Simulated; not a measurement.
# NiLu, PBE0: a self-consistent calculation at fixed positions

Program: an electronic-structure code (development build), plane waves with its own PAW datasets. The cell is a known structure type with other elements put in, then strained and with its atoms displaced. It was generated, and needn't be a real material.

## Input

Lengths are in Å, energies in eV and positions fractional. Keys for the starting density, mixing and convergence are left out.

```yaml
crystal:
  lattice:
    - [3.344316, -0.077771, -0.061183]
    - [-0.077771, 3.298623, 0.009667]
    - [-0.061183, 0.009667, 3.357364]
  atoms:
    - { symbol: Ni, position: [0.419403, 0.520688, 0.545136], spin: 2.0 }
    - { symbol: Lu, position: [0.925337, 0.918035, 0.986042], spin: 0.0 }
kpoints:
  mp_grid: { grid: [5, 6, 5], shift: [0, 0, 0] }
magnetization:
  spin_polarized: true
scf:
  occupations: { method: cold, width: 0.0789 }
hamiltonian:
  pseudopotentials: { kind: paw }
  xc: pbe0
basis:
  ecutwfc: 420
```

## Result

- Free energy: -20568.2618 eV per cell, -10284.1309 eV per atom (its zero depends on the PAW datasets)
- Energy extrapolated to zero smearing: -20568.2618 eV per cell
- Valence electrons: 43
- k-points at the start of the run: 76
- Spin: collinear
- Total spin moment of the cell: about 0.6 μB

Electrons near each atom are the smooth valence density's integral over a sphere (radii in Å: Ni 1.38, Lu 1.40). The spheres may overlap, only waves up to 11 Å⁻¹ are summed, and the values aren't ionic charges. The spin moments are the program's own, from other spheres that don't overlap.

| Atom | Electrons | Spin moment, μB |
|---|---|---|
| Ni 1 | 17.60 | 0.78 |
| Lu 2 | 22.98 | -0.03 |

Long-wave Fourier components of the smooth valence density, as its integral over the cell times exp(-iG·r), in electrons:

| h k l | d, Å | Re | Im |
|---|---|---|---|
| 0 0 1 | 3.356 | 4.38 | 5.65 |
| 1 0 0 | 3.340 | 3.69 | 1.27 |
| 0 1 0 | 3.296 | 1.61 | 10.8 |
| 1 0 -1 | 2.411 | 22.2 | 14.1 |
| 1 -1 0 | 2.403 | 24.4 | 6.45 |
| 0 1 1 | 2.357 | 22.8 | 3.47 |
| 0 1 -1 | 2.346 | 24.9 | 7.82 |
| 1 0 1 | 2.325 | 23.7 | 10.2 |
| 1 1 0 | 2.293 | 18.7 | 16.1 |
| 1 -1 -1 | 1.981 | 6.17 | -9.87 |
| 1 -1 1 | 1.927 | 2.65 | -2.97 |
| 1 1 -1 | 1.913 | -0.41 | 3.26 |
| 1 1 1 | 1.874 | -4.15 | 9.42 |
| 0 0 2 | 1.678 | 17.6 | -3.06 |

This state isn't known to be the ground state.
